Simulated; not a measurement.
# Rh16V16, r2SCAN: a self-consistent calculation at fixed positions

Program: an electronic-structure code (development build), plane waves with its own PAW datasets. The cell is a crystal's, with a point defect. It was generated, and needn't be a real material.

## Input

Lengths are in Å, energies in eV and positions fractional. Keys for the starting density, mixing and convergence are left out.

```yaml
crystal:
  lattice:
    - [0.053219, -0.007186, -7.217445]
    - [-0.015755, 5.579826, 0.005495]
    - [11.17569, -0.03151, -0.08139]
  atoms:
    - { symbol: Rh, position: [0.014896, 0.030692, 0.006435] }
    - { symbol: Rh, position: [0.006327, 0.545548, 0.994434] }
    - { symbol: Rh, position: [0.993521, 0.986312, 0.2464] }
    - { symbol: Rh, position: [0.00445, 0.509135, 0.251674] }
    - { symbol: Rh, position: [0.002777, 0.030541, 0.517044] }
    - { symbol: Rh, position: [0.506346, 0.960484, 0.501648] }
    - { symbol: V, position: [0.008641, 0.522811, 0.498559] }
    - { symbol: Rh, position: [0.509672, 0.478714, 0.519342] }
    - { symbol: Rh, position: [0.00654, 0.967677, 0.745415] }
    - { symbol: Rh, position: [0.508892, 0.008454, 0.738874] }
    - { symbol: Rh, position: [0.007809, 0.508743, 0.740595] }
    - { symbol: Rh, position: [0.494952, 0.481993, 0.735401] }
    - { symbol: Rh, position: [0.479686, 0.986918, 1.0e-06] }
    - { symbol: Rh, position: [0.498404, 0.514564, 0.004168] }
    - { symbol: Rh, position: [0.46233, 0.008027, 0.251705] }
    - { symbol: Rh, position: [0.478972, 0.502839, 0.255507] }
    - { symbol: V, position: [0.735462, 0.256197, 0.375197] }
    - { symbol: V, position: [0.760416, 0.712648, 0.394171] }
    - { symbol: V, position: [0.769713, 0.272572, 0.645076] }
    - { symbol: Rh, position: [0.782878, 0.756841, 0.6142] }
    - { symbol: V, position: [0.778818, 0.224795, 0.874129] }
    - { symbol: V, position: [0.248035, 0.219053, 0.864422] }
    - { symbol: V, position: [0.722577, 0.752281, 0.871976] }
    - { symbol: V, position: [0.247962, 0.77601, 0.867959] }
    - { symbol: V, position: [0.754824, 0.24302, 0.13087] }
    - { symbol: V, position: [0.23758, 0.244222, 0.123831] }
    - { symbol: V, position: [0.733695, 0.715459, 0.160086] }
    - { symbol: V, position: [0.272063, 0.758896, 0.122543] }
    - { symbol: V, position: [0.253397, 0.254841, 0.386297] }
    - { symbol: V, position: [0.228414, 0.719527, 0.377174] }
    - { symbol: V, position: [0.250041, 0.270181, 0.639609] }
    - { symbol: V, position: [0.292476, 0.722011, 0.627717] }
kpoints:
  mp_grid: { grid: [3, 3, 2], shift: [0.5, 0.5, 0.5] }
magnetization:
  spin_polarized: false
scf:
  occupations: { method: fermi_dirac }
  lower_state_search: "off"
hamiltonian:
  pseudopotentials: { kind: paw }
  xc: r2scan
basis:
  ecutwfc: 500
```

## Result

- Free energy: -149323.8712 eV per cell, -4666.3710 eV per atom (its zero depends on the PAW datasets)
- Energy extrapolated to zero smearing: -149323.2517 eV per cell
- Valence electrons: 480
- k-points at the start of the run: 9
- Spin: not polarised

Electrons near each atom are the smooth valence density's integral over a sphere (radii in Å: Rh 1.40, V 1.40). The spheres may overlap, only waves up to 11 Å⁻¹ are summed, and the values aren't ionic charges.

| Atom | Electrons |
|---|---|
| Rh 1 | 16.55 |
| Rh 2 | 16.33 |
| Rh 3 | 16.43 |
| Rh 4 | 16.56 |
| Rh 5 | 16.52 |
| Rh 6 | 16.46 |
| V 7 | 12.65 |
| Rh 8 | 16.70 |
| Rh 9 | 16.66 |
| Rh 10 | 16.55 |
| Rh 11 | 16.64 |
| Rh 12 | 16.74 |
| Rh 13 | 16.53 |
| Rh 14 | 16.41 |
| Rh 15 | 16.49 |
| Rh 16 | 16.56 |
| V 17 | 12.18 |
| V 18 | 12.49 |
| V 19 | 12.49 |
| Rh 20 | 16.72 |
| V 21 | 12.23 |
| V 22 | 12.42 |
| V 23 | 12.17 |
| V 24 | 12.46 |
| V 25 | 12.15 |
| V 26 | 12.40 |
| V 27 | 12.32 |
| V 28 | 12.57 |
| V 29 | 12.32 |
| V 30 | 12.47 |
| V 31 | 12.62 |
| V 32 | 12.70 |

Long-wave Fourier components of the smooth valence density, as the integral over the cell of the density times exp(-iG·r), in electrons:

| h k l | d, Å | Re | Im |
|---|---|---|---|
| 0 0 1 | 11.175 | -7.14 | 8.28 |
| 1 0 0 | 7.217 | -1.64 | -6.71 |
| 1 0 1 | 6.103 | -0.57 | -8.64 |
| 1 0 -1 | 6.022 | 6.60 | -10.9 |
| 0 0 2 | 5.587 | -10.5 | -16.3 |
| 0 1 0 | 5.580 | -1.79 | 10.3 |
| 0 1 -1 | 5.003 | 9.00 | -7.52 |
| 0 1 1 | 4.981 | 9.77 | 1.83 |
| 1 0 2 | 4.450 | -0.48 | 4.08 |
| 1 -1 0 | 4.418 | 7.49 | -3.65 |
| 1 1 0 | 4.410 | 0.75 | -5.30 |
| 1 0 -2 | 4.387 | -5.70 | -2.20 |
| 1 -1 1 | 4.128 | -12.3 | 2.47 |
| 1 1 1 | 4.109 | -0.02 | -11.5 |

This state isn't known to be the ground state.
